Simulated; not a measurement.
# Pb10, a composed functional: a self-consistent calculation at fixed positions

Program: an electronic-structure code (development build), plane waves with its own PAW datasets. The cell is a slab in vacuum. It was generated, and needn't be a real material.

## Input

Lengths are in Å, energies in eV and positions fractional. Keys for the starting density, mixing and convergence are left out.

```yaml
crystal:
  lattice:
    - [4.063049, 0.0, 0.0]
    - [-1.297362, -3.89559, 0.0]
    - [0.0, 0.0, 47.20576779]
  atoms:
    - { symbol: Pb, position: [0.323968, 0.273248, 0.18006274] }
    - { symbol: Pb, position: [0.818786, 0.908021, 0.24712267] }
    - { symbol: Pb, position: [0.254255, 0.349203, 0.3145991] }
    - { symbol: Pb, position: [0.693803, 0.889721, 0.39096392] }
    - { symbol: Pb, position: [0.184498, 0.478976, 0.46143565] }
    - { symbol: Pb, position: [0.771688, 0.016421, 0.52313773] }
    - { symbol: Pb, position: [0.134234, 0.4769, 0.60545236] }
    - { symbol: Pb, position: [0.581011, 0.046421, 0.6822266] }
    - { symbol: Pb, position: [0.160003, 0.579468, 0.75124144] }
    - { symbol: Pb, position: [0.558026, 0.169256, 0.81993726] }
kpoints:
  mp_grid: { grid: [5, 5, 1], shift: [0.0, 0.0, 0.0] }
magnetization:
  spin_polarized: false
scf:
  occupations: { method: fermi_dirac }
  lower_state_search: "off"
hamiltonian:
  pseudopotentials: { kind: paw }
  xc: { exchange: pbe, correlation: pbe }
efield:
  axis: 3
  dipole_correction: true
  amplitude: -0.129
basis:
  ecutwfc: 420
```

## Result

- Free energy: -119057.0433 eV per cell, -11905.7043 eV per atom (its zero depends on the PAW datasets)
- Energy extrapolated to zero smearing: -119056.8958 eV per cell
- Valence electrons: 140
- k-points at the start of the run: 13
- Spin: not polarised

Electrons near each atom are the smooth valence density's integral over a sphere (radii in Å: Pb 1.40). The spheres may overlap, only waves up to 11 Å⁻¹ are summed, and the values aren't ionic charges.

| Atom | Electrons |
|---|---|
| Pb 1 | 11.80 |
| Pb 2 | 11.80 |
| Pb 3 | 11.79 |
| Pb 4 | 11.78 |
| Pb 5 | 11.81 |
| Pb 6 | 11.80 |
| Pb 7 | 11.78 |
| Pb 8 | 11.79 |
| Pb 9 | 11.80 |
| Pb 10 | 11.79 |

Long-wave Fourier components of the smooth valence density, as its integral over the cell times exp(-iG·r), in electrons:

| h k l | d, Å | Re | Im |
|---|---|---|---|
| 0 0 1 | 47.206 | -48.2 | -1.67 |
| 0 0 2 | 23.603 | -32.3 | 1.98 |
| 0 0 3 | 15.735 | -12.3 | -2.13 |
| 0 0 4 | 11.801 | 13.9 | 3.03 |
| 0 0 5 | 9.441 | 11.0 | -3.22 |
| 0 0 6 | 7.868 | 10.9 | 2.23 |
| 0 0 7 | 6.744 | -3.31 | -1.41 |
| 0 0 8 | 5.901 | -6.34 | 0.63 |
| 0 0 9 | 5.245 | -18.9 | 0.67 |
| 0 0 10 | 4.721 | 8.83 | -1.36 |
| 0 0 11 | 4.291 | -1.89 | 2.01 |
| 0 0 12 | 3.934 | 18.5 | -5.88 |
| 0 1 0 | 3.896 | 4.24 | -15.5 |
| 0 1 1 | 3.882 | 0.97 | -8.68 |

This state isn't known to be the ground state.
